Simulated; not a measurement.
# Sb4LiFe6, r2SCAN with spin-orbit coupling: a self-consistent calculation at fixed positions

Program: an electronic-structure code (development build), plane waves with its own PAW datasets. The cell is a known structure type with other elements put in, then strained and with its atoms displaced. It was generated, and needn't be a real material.

## Input

Lengths are in Å, energies in eV and positions fractional. Keys for the starting density, mixing and convergence are left out.

```yaml
crystal:
  lattice:
    - [5.481571, -0.024991, 0.019656]
    - [-2.762428, 4.717937, 0.037723]
    - [0.039961, -3.065634, 7.071174]
  atoms:
    - { symbol: Sb, position: [0.332491, 0.682249, 0.010402] }
    - { symbol: Sb, position: [0.685296, 0.349681, 0.011128] }
    - { symbol: Li, position: [0.008773, 0.005671, 0.01001] }
    - { symbol: Fe, position: [0.604178, 0.725137, 0.325181] }
    - { symbol: Fe, position: [0.598873, 0.191328, 0.310969] }
    - { symbol: Fe, position: [0.107163, 0.719613, 0.322968] }
    - { symbol: Fe, position: [0.389463, 0.297107, 0.682508] }
    - { symbol: Fe, position: [0.883353, 0.290096, 0.685098] }
    - { symbol: Fe, position: [0.40271, 0.803857, 0.68627] }
    - { symbol: Sb, position: [0.132647, 0.24035, 0.369648] }
    - { symbol: Sb, position: [0.881052, 0.758789, 0.625522] }
kpoints:
  mp_grid: { grid: [4, 4, 3], shift: [0.5, 0.0, 0.0] }
magnetization:
  noncollinear: true
  spin_orbit: true
scf:
  occupations: { method: fermi_dirac }
hamiltonian:
  pseudopotentials: { kind: paw_fr }
  xc: r2scan
basis:
  ecutwfc: 500
```

## Result

- Free energy: -53058.5303 eV per cell, -4823.5028 eV per atom (its zero depends on the PAW datasets)
- Energy extrapolated to zero smearing: -53058.1314 eV per cell
- Valence electrons: 159
- k-points at the start of the run: 24
- Spin: spinor wavefunctions, with every site's spin moment under 0.01 μB

Electrons near each atom are the smooth valence density's integral over a sphere (radii in Å: Sb 1.40, Li 1.40, Fe 1.40). The spheres may overlap, only waves up to 11 Å⁻¹ are summed, and the values aren't ionic charges.

| Atom | Electrons |
|---|---|
| Sb 1 | 13.20 |
| Sb 2 | 13.18 |
| Li 3 | 2.65 |
| Fe 4 | 15.64 |
| Fe 5 | 15.66 |
| Fe 6 | 15.70 |
| Fe 7 | 15.58 |
| Fe 8 | 15.57 |
| Fe 9 | 15.55 |
| Sb 10 | 13.27 |
| Sb 11 | 13.26 |

Long-wave Fourier components of the smooth valence density, as its integral over the cell times exp(-iG·r), in electrons:

| h k l | d, Å | Re | Im |
|---|---|---|---|
| 0 0 1 | 7.102 | -26.3 | -1.73 |
| 1 -1 0 | 4.645 | -16.3 | -0.36 |
| 1 0 0 | 4.622 | -14.7 | 0.05 |
| 0 1 -1 | 4.574 | -16.7 | 1.47 |
| 1 -1 1 | 4.336 | -16.7 | 0.41 |
| 0 1 0 | 4.336 | -10.4 | 1.81 |
| 1 0 -1 | 4.287 | -12.2 | 0.08 |
| 1 0 1 | 3.561 | -6.00 | 1.32 |
| 1 -1 -1 | 3.554 | -8.42 | -1.21 |
| 0 0 2 | 3.551 | -28.5 | -1.72 |
| 0 1 -2 | 3.491 | -5.97 | 0.39 |
| 0 1 1 | 3.190 | 0.95 | -2.94 |
| 1 -1 2 | 3.167 | 2.16 | 0.05 |
| 1 0 -2 | 3.136 | 2.99 | -0.37 |

A later search on this cell and these settings reached a lower state, so the state above isn't the ground state.
